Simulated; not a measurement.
# Na4Ag2Sb2Cl4Be2, a composed functional: a self-consistent calculation at fixed positions

Program: an electronic-structure code (development build), plane waves with its own PAW datasets. The cell is a stack of two films. It was generated, and needn't be a real material.

## Input

Lengths are in Å, energies in eV and positions fractional. Keys for the starting density, mixing and convergence are left out.

```yaml
crystal:
  lattice:
    - [5.985958, 0.156727, 0.163147]
    - [-0.265541, 7.983305, 0.054759]
    - [0.212525, 0.06837, 7.65279]
  atoms:
    - { symbol: Na, position: [0.555541, 0.500229, 0.32349] }
    - { symbol: Na, position: [0.659347, 0.88487, 0.30821] }
    - { symbol: Na, position: [0.243547, 0.081309, 0.193796] }
    - { symbol: Na, position: [0.959117, 0.282326, 0.500478] }
    - { symbol: Ag, position: [0.092073, 0.733551, 0.319841] }
    - { symbol: Ag, position: [0.13477, 0.435957, 0.075787] }
    - { symbol: Sb, position: [0.366459, 0.6985, 0.023197] }
    - { symbol: Sb, position: [0.819994, 0.214822, 0.080311] }
    - { symbol: Cl, position: [0.419838, 0.827341, 0.727535] }
    - { symbol: Cl, position: [0.962463, 0.505527, 0.747813] }
    - { symbol: Cl, position: [0.888386, 0.060154, 0.736908] }
    - { symbol: Cl, position: [0.393349, 0.261277, 0.774858] }
    - { symbol: Be, position: [0.210235, 0.070083, 0.689685] }
    - { symbol: Be, position: [0.057795, 0.250065, 0.808397] }
kpoints:
  mp_grid: { grid: [3, 3, 3], shift: [0.5, 0.0, 0.5] }
magnetization:
  spin_polarized: false
scf:
  occupations: { method: fermi_dirac }
  lower_state_search: "off"
hamiltonian:
  pseudopotentials: { kind: paw }
  xc:
    exchange: { pbe: { weight: 1.0, kappa: 0.614, mu: 0.2495 } }
    correlation: lyp
basis:
  ecutwfc: 420
```

## Result

- Free energy: -38692.5661 eV per cell, -2763.7547 eV per atom (its zero depends on the PAW datasets)
- Energy extrapolated to zero smearing: -38692.4749 eV per cell
- Valence electrons: 136
- k-points at the start of the run: 14
- Spin: not polarised

Electrons near each atom are the smooth valence density's integral over a sphere (radii in Å: Na 1.40, Ag 1.40, Sb 1.40, Cl 1.28, Be 1.31). The spheres may overlap, only waves up to 11 Å⁻¹ are summed, and the values aren't ionic charges.

| Atom | Electrons |
|---|---|
| Na 1 | 8.25 |
| Na 2 | 8.27 |
| Na 3 | 8.31 |
| Na 4 | 8.39 |
| Ag 5 | 17.98 |
| Ag 6 | 18.23 |
| Sb 7 | 13.19 |
| Sb 8 | 13.25 |
| Cl 9 | 6.21 |
| Cl 10 | 6.22 |
| Cl 11 | 6.37 |
| Cl 12 | 6.28 |
| Be 13 | 2.31 |
| Be 14 | 2.74 |

Long-wave Fourier components of the smooth valence density, as its integral over the cell times exp(-iG·r), in electrons:

| h k l | d, Å | Re | Im |
|---|---|---|---|
| 0 1 0 | 7.987 | -12.6 | -1.46 |
| 0 0 1 | 7.644 | 21.1 | -28.1 |
| 1 0 0 | 5.981 | 20.9 | -19.5 |
| 0 1 1 | 5.565 | 2.99 | -3.45 |
| 0 1 -1 | 5.481 | -23.5 | -14.6 |
| 1 0 1 | 4.842 | -8.24 | -20.8 |
| 1 -1 0 | 4.805 | -23.9 | 28.2 |
| 1 1 0 | 4.770 | 8.41 | -3.94 |
| 1 0 -1 | 4.589 | 3.23 | -7.74 |
| 1 1 1 | 4.147 | 10.4 | -6.35 |
| 1 -1 1 | 4.134 | -14.0 | 24.8 |
| 1 -1 -1 | 4.005 | -8.14 | 19.4 |
| 0 2 0 | 3.993 | -17.0 | 0.72 |
| 1 1 -1 | 3.953 | -7.14 | 6.91 |

This state isn't known to be the ground state.
